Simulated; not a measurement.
# CuC6TeBa2, r2SCAN: a self-consistent calculation at fixed positions

Program: an electronic-structure code (development build), plane waves with its own PAW datasets. The cell is a known structure type with other elements put in, at an estimated volume. It was generated, and needn't be a real material.

## Input

Lengths are in Å, energies in eV and positions fractional. Keys for the starting density, mixing and convergence are left out.

```yaml
crystal:
  lattice:
    - [0.0, 5.663922, 0.0]
    - [5.663922, 0.0, 0.0]
    - [2.831961, 2.831961, -4.37821]
  atoms:
    - { symbol: Cu, position: [0.0, 0.0, 0.0] }
    - { symbol: C, position: [0.244, 0.263, 0.0] }
    - { symbol: C, position: [0.263, 0.756, 0.0] }
    - { symbol: C, position: [0.756, 0.737, 0.0] }
    - { symbol: C, position: [0.737, 0.244, 0.0] }
    - { symbol: Te, position: [0.5, 0.5, 0.0] }
    - { symbol: C, position: [0.281, 0.281, 0.438] }
    - { symbol: C, position: [0.719, 0.719, 0.562] }
    - { symbol: Ba, position: [0.75, 0.25, 0.5] }
    - { symbol: Ba, position: [0.25, 0.75, 0.5] }
kpoints:
  mp_grid: { grid: [4, 4, 4], shift: [0.0, 0.0, 0.0] }
magnetization:
  spin_polarized: false
scf:
  occupations: { method: fermi_dirac }
  lower_state_search: "off"
hamiltonian:
  pseudopotentials: { kind: paw }
  xc: r2scan
basis:
  ecutwfc: 500
```

## Result

- Free energy: -27041.9534 eV per cell, -2704.1953 eV per atom (its zero depends on the PAW datasets)
- Energy extrapolated to zero smearing: -27041.8411 eV per cell
- Valence electrons: 79
- k-points at the start of the run: 14
- Spin: not polarised

Electrons near each atom are the smooth valence density's integral over a sphere (radii in Å: Cu 1.40, C 1.06, Te 1.40, Ba 1.40). The spheres may overlap, only waves up to 11 Å⁻¹ are summed, and the values aren't ionic charges.

| Atom | Electrons |
|---|---|
| Cu 1 | 18.99 |
| C 2 | 3.62 |
| C 3 | 3.62 |
| C 4 | 3.62 |
| C 5 | 3.62 |
| Te 6 | 15.65 |
| C 7 | 3.66 |
| C 8 | 3.66 |
| Ba 9 | 7.49 |
| Ba 10 | 7.49 |

Long-wave Fourier components of the smooth valence density, as its integral over the cell times exp(-iG·r), in electrons:

| h k l | d, Å | Re | Im |
|---|---|---|---|
| 0 1 0 | 4.756 | 2.87 | 0.00 |
| 0 1 1 | 4.756 | 2.87 | 0.00 |
| 1 0 0 | 4.756 | 2.87 | 0.00 |
| 1 0 1 | 4.756 | 2.87 | 0.00 |
| 0 0 1 | 4.378 | 23.4 | 0.00 |
| 1 1 1 | 4.005 | 22.8 | 0.00 |
| 1 -1 0 | 4.005 | 22.8 | 0.00 |
| 1 1 0 | 2.955 | 25.8 | 0.00 |
| 1 1 2 | 2.955 | 25.8 | 0.00 |
| 1 -1 1 | 2.955 | 25.8 | 0.00 |
| 1 -1 -1 | 2.955 | 25.8 | 0.00 |
| 0 2 1 | 2.832 | 24.7 | 0.00 |
| 2 0 1 | 2.832 | 24.7 | 0.00 |
| 0 1 2 | 2.595 | 7.35 | 0.00 |

This state isn't known to be the ground state.
